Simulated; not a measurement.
# Ag4Ta2Se8K2, PBEsol: a self-consistent calculation at fixed positions

Program: an electronic-structure code (development build), plane waves with its own PAW datasets. The cell is a slab in vacuum. It was generated, and needn't be a real material.

## Input

Lengths are in Å, energies in eV and positions fractional. Keys for the starting density, mixing and convergence are left out.

```yaml
crystal:
  lattice:
    - [10.0185, 0.0, 0.0]
    - [-0.096171, 7.962834, 0.0]
    - [0.0, 0.0, 21.5738703]
  atoms:
    - { symbol: Ag, position: [0.312237, 0.74943, 0.54230249] }
    - { symbol: Ag, position: [0.928737, 0.252424, 0.60600486] }
    - { symbol: Ta, position: [0.23946, 0.720965, 0.4040832] }
    - { symbol: Ta, position: [0.838559, 0.282351, 0.45760816] }
    - { symbol: Se, position: [0.456909, 0.748864, 0.44152365] }
    - { symbol: Se, position: [0.677533, 0.230845, 0.54722239] }
    - { symbol: K, position: [0.733682, 0.754986, 0.54065252] }
    - { symbol: K, position: [0.422407, 0.256219, 0.45286183] }
    - { symbol: Se, position: [0.076984, 0.754448, 0.49307347] }
    - { symbol: Se, position: [0.067486, 0.26614, 0.50121057] }
    - { symbol: Ag, position: [0.020031, 0.014175, 0.43534778] }
    - { symbol: Ag, position: [0.028534, 0.500076, 0.42301361] }
    - { symbol: Se, position: [0.364851, 0.035822, 0.59583478] }
    - { symbol: Se, position: [0.801029, 0.992501, 0.39850785] }
    - { symbol: Se, position: [0.35146, 0.505741, 0.60120946] }
    - { symbol: Se, position: [0.808841, 0.497695, 0.39399514] }
kpoints:
  mp_grid: { grid: [2, 3, 1], shift: [0.5, 0.5, 0.0] }
magnetization:
  spin_polarized: false
scf:
  occupations: { method: fermi_dirac }
  lower_state_search: "off"
hamiltonian:
  pseudopotentials: { kind: paw }
  xc: pbesol
efield:
  axis: 3
  dipole_correction: true
basis:
  ecutwfc: 420
```

## Result

- Free energy: -96124.0302 eV per cell, -6007.7519 eV per atom (its zero depends on the PAW datasets)
- Energy extrapolated to zero smearing: -96123.8643 eV per cell
- Valence electrons: 248
- k-points at the start of the run: 3
- Spin: not polarised

Electrons near each atom are the smooth valence density's integral over a sphere (radii in Å: Ag 1.40, Ta 1.40, Se 1.40, K 1.40). The spheres may overlap, only waves up to 11 Å⁻¹ are summed, and the values aren't ionic charges.

| Atom | Electrons |
|---|---|
| Ag 1 | 18.20 |
| Ag 2 | 17.83 |
| Ta 3 | 11.05 |
| Ta 4 | 11.43 |
| Se 5 | 15.09 |
| Se 6 | 14.92 |
| K 7 | 7.77 |
| K 8 | 7.79 |
| Se 9 | 15.11 |
| Se 10 | 15.15 |
| Ag 11 | 18.29 |
| Ag 12 | 18.41 |
| Se 13 | 14.70 |
| Se 14 | 15.02 |
| Se 15 | 14.81 |
| Se 16 | 15.41 |

Long-wave Fourier components of the smooth valence density, as its integral over the cell times exp(-iG·r), in electrons:

| h k l | d, Å | Re | Im |
|---|---|---|---|
| 0 0 1 | 21.574 | -220 | -13.0 |
| 0 0 2 | 10.787 | 146 | 22.8 |
| 1 0 0 | 10.018 | 41.3 | -10.7 |
| 1 0 1 | 9.086 | -21.1 | -10.8 |
| 1 0 -1 | 9.086 | -52.8 | 33.5 |
| 0 1 0 | 7.963 | -4.58 | -3.85 |
| 0 1 1 | 7.470 | 20.0 | 5.19 |
| 0 1 -1 | 7.470 | -14.2 | -1.19 |
| 1 0 2 | 7.340 | 2.04 | 25.3 |
| 1 0 -2 | 7.340 | 49.7 | -50.4 |
| 0 0 3 | 7.191 | -55.1 | -27.3 |
| 0 1 2 | 6.406 | -24.8 | -2.66 |
| 0 1 -2 | 6.406 | 27.1 | 7.67 |
| 1 -1 0 | 6.271 | -51.0 | 33.1 |

This state isn't known to be the ground state.
